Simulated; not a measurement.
# V4F6Ge4, PBEsol +U: a self-consistent calculation at fixed positions

Program: an electronic-structure code (development build), plane waves with its own PAW datasets. The cell is disordered. It was generated, and needn't be a real material.

## Input

Lengths are in Å, energies in eV and positions fractional. Keys for the starting density, mixing and convergence are left out.

```yaml
crystal:
  lattice:
    - [6.26685, -0.990372, -0.400356]
    - [0.14584, 6.424331, -0.999078]
    - [-0.232482, 0.496779, 5.443253]
  atoms:
    - { symbol: V, position: [0.93669, 0.895374, 0.575481], spin: 2.0 }
    - { symbol: V, position: [0.953982, 0.525663, 0.882251], spin: 2.0 }
    - { symbol: V, position: [0.640335, 0.234122, 0.488301], spin: 2.0 }
    - { symbol: V, position: [0.623637, 0.743164, 0.117027], spin: 2.0 }
    - { symbol: F, position: [0.457325, 0.383099, 0.135868] }
    - { symbol: F, position: [0.054739, 0.890001, 0.048126] }
    - { symbol: F, position: [0.081916, 0.249173, 0.65313] }
    - { symbol: F, position: [0.185645, 0.256466, 0.07074] }
    - { symbol: F, position: [0.268325, 0.775741, 0.936709] }
    - { symbol: F, position: [0.598085, 0.617417, 0.523108] }
    - { symbol: Ge, position: [0.42103, 0.091022, 0.892101] }
    - { symbol: Ge, position: [0.369194, 0.467048, 0.750181] }
    - { symbol: Ge, position: [0.839284, 0.130315, 0.027876] }
    - { symbol: Ge, position: [0.359678, 0.843793, 0.479056] }
kpoints:
  mp_grid: { grid: [3, 3, 4], shift: [0.5, 0.0, 0.0] }
magnetization:
  spin_polarized: true
scf:
  occupations: { method: fermi_dirac, width: 0.0496 }
hamiltonian:
  pseudopotentials: { kind: paw }
  xc: pbesol
  hubbard:
    projectors: atomic
    sites: [{ species: V, l: d, u: 4.68, j: 0.83 }]
basis:
  ecutwfc: 420
```

## Result

- Free energy: -33336.1735 eV per cell, -2381.1553 eV per atom (its zero depends on the PAW datasets)
- Energy extrapolated to zero smearing: -33336.1584 eV per cell
- Valence electrons: 150
- k-points at the start of the run: 19
- Spin: collinear
- Total spin moment of the cell: about 14.1 μB

Electrons near each atom are the smooth valence density's integral over a sphere (radii in Å: V 1.40, F 0.96, Ge 1.40). The spheres may overlap, only waves up to 11 Å⁻¹ are summed, and the values aren't ionic charges. The spin moments are the program's own, from other spheres that don't overlap.

| Atom | Electrons | Spin moment, μB |
|---|---|---|
| V 1 | 11.67 | 2.75 |
| V 2 | 11.73 | 2.81 |
| V 3 | 11.68 | 2.70 |
| V 4 | 11.77 | 2.72 |
| F 5 | 6.70 | -0.02 |
| F 6 | 6.67 | 0.04 |
| F 7 | 6.67 | 0.02 |
| F 8 | 6.69 | 0.00 |
| F 9 | 6.70 | 0.00 |
| F 10 | 6.67 | 0.04 |
| Ge 11 | 12.84 | -0.04 |
| Ge 12 | 12.74 | 0.02 |
| Ge 13 | 12.78 | -0.06 |
| Ge 14 | 12.69 | -0.07 |

Long-wave Fourier components of the smooth valence density, as its integral over the cell times exp(-iG·r), in electrons:

| h k l | d, Å | Re | Im |
|---|---|---|---|
| 0 1 0 | 6.434 | 8.56 | -1.79 |
| 1 0 0 | 6.258 | -12.7 | -5.69 |
| 0 0 1 | 5.415 | 17.1 | 19.4 |
| 1 -1 0 | 4.812 | 6.45 | 3.57 |
| 1 0 -1 | 4.381 | -3.46 | -12.8 |
| 0 1 -1 | 4.316 | -6.02 | -0.29 |
| 1 1 0 | 4.218 | 11.8 | 1.07 |
| 0 1 1 | 3.989 | 5.08 | -16.3 |
| 1 0 1 | 3.858 | 23.1 | 1.49 |
| 1 -1 -1 | 3.668 | -2.36 | 7.35 |
| 1 1 -1 | 3.576 | -6.52 | 8.55 |
| 1 -1 1 | 3.530 | 3.59 | -1.77 |
| 0 2 0 | 3.217 | -12.4 | 5.20 |
| 2 0 0 | 3.129 | 14.8 | 16.6 |

A later search on this cell and these settings reached a state 14 meV per atom lower, so the state above isn't the ground state.
